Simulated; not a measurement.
# In4Se6, PBE: a self-consistent calculation at fixed positions

Program: an electronic-structure code (development build), plane waves with its own PAW datasets. The cell is strained, with displaced atoms. It was generated, and needn't be a real material.

## Input

Lengths are in Å, energies in eV and positions fractional. Keys for the starting density, mixing and convergence are left out.

```yaml
crystal:
  lattice:
    - [6.069209, 3.505106, -0.001109]
    - [-2.023268, 3.505451, -0.000398]
    - [-2.024012, 1.166964, 9.580714]
  atoms:
    - { symbol: In, position: [0.34597, 0.97753, 0.169121] }
    - { symbol: In, position: [0.822849, 0.420522, 0.126734] }
    - { symbol: Se, position: [0.37085, 0.707643, 0.463992] }
    - { symbol: Se, position: [0.907283, 0.23702, 0.433336] }
    - { symbol: Se, position: [0.302881, 0.238121, 0.576937] }
    - { symbol: Se, position: [0.733813, 0.759465, 0.564779] }
    - { symbol: In, position: [0.107902, 0.598009, 0.729022] }
    - { symbol: In, position: [0.622925, 0.130489, 0.73052] }
    - { symbol: Se, position: [0.999504, 0.948776, 0.023292] }
    - { symbol: Se, position: [0.520741, 0.465277, 0.003903] }
kpoints:
  mp_grid: { grid: [3, 5, 2], shift: [0.5, 0.5, 0.0] }
magnetization:
  spin_polarized: false
scf:
  occupations: { method: fermi_dirac }
  lower_state_search: "off"
hamiltonian:
  pseudopotentials: { kind: paw }
  xc: pbe
basis:
  ecutwfc: 420
```

## Result

- Free energy: -55203.8485 eV per cell, -5520.3848 eV per atom (its zero depends on the PAW datasets)
- Energy extrapolated to zero smearing: -55203.7597 eV per cell
- Valence electrons: 148
- k-points at the start of the run: 16
- Spin: not polarised

Electrons near each atom are the smooth valence density's integral over a sphere (radii in Å: In 1.40, Se 1.40). The spheres may overlap, only waves up to 11 Å⁻¹ are summed, and the values aren't ionic charges.

| Atom | Electrons |
|---|---|
| In 1 | 11.38 |
| In 2 | 11.59 |
| Se 3 | 15.34 |
| Se 4 | 14.86 |
| Se 5 | 15.45 |
| Se 6 | 15.03 |
| In 7 | 11.33 |
| In 8 | 11.47 |
| Se 9 | 15.02 |
| Se 10 | 15.11 |

Long-wave Fourier components of the smooth valence density, as its integral over the cell times exp(-iG·r), in electrons:

| h k l | d, Å | Re | Im |
|---|---|---|---|
| 0 0 1 | 9.581 | -14.7 | 5.69 |
| 1 0 0 | 6.957 | -4.68 | 1.85 |
| 1 0 -1 | 5.985 | 4.31 | 10.7 |
| 1 0 1 | 5.330 | 3.99 | 1.50 |
| 0 0 2 | 4.790 | 39.4 | -33.2 |
| 1 0 -2 | 4.190 | -2.35 | -2.40 |
| 0 1 0 | 3.960 | -1.10 | -3.65 |
| 0 1 1 | 3.960 | -2.24 | -5.69 |
| 1 0 2 | 3.739 | -2.12 | 8.34 |
| 1 1 0 | 3.480 | 12.2 | -7.00 |
| 1 -1 -1 | 3.479 | 9.43 | -35.7 |
| 2 0 0 | 3.478 | 0.45 | 22.4 |
| 0 1 -1 | 3.419 | 0.86 | 1.77 |
| 0 1 2 | 3.418 | -4.74 | 1.67 |

This state isn't known to be the ground state.
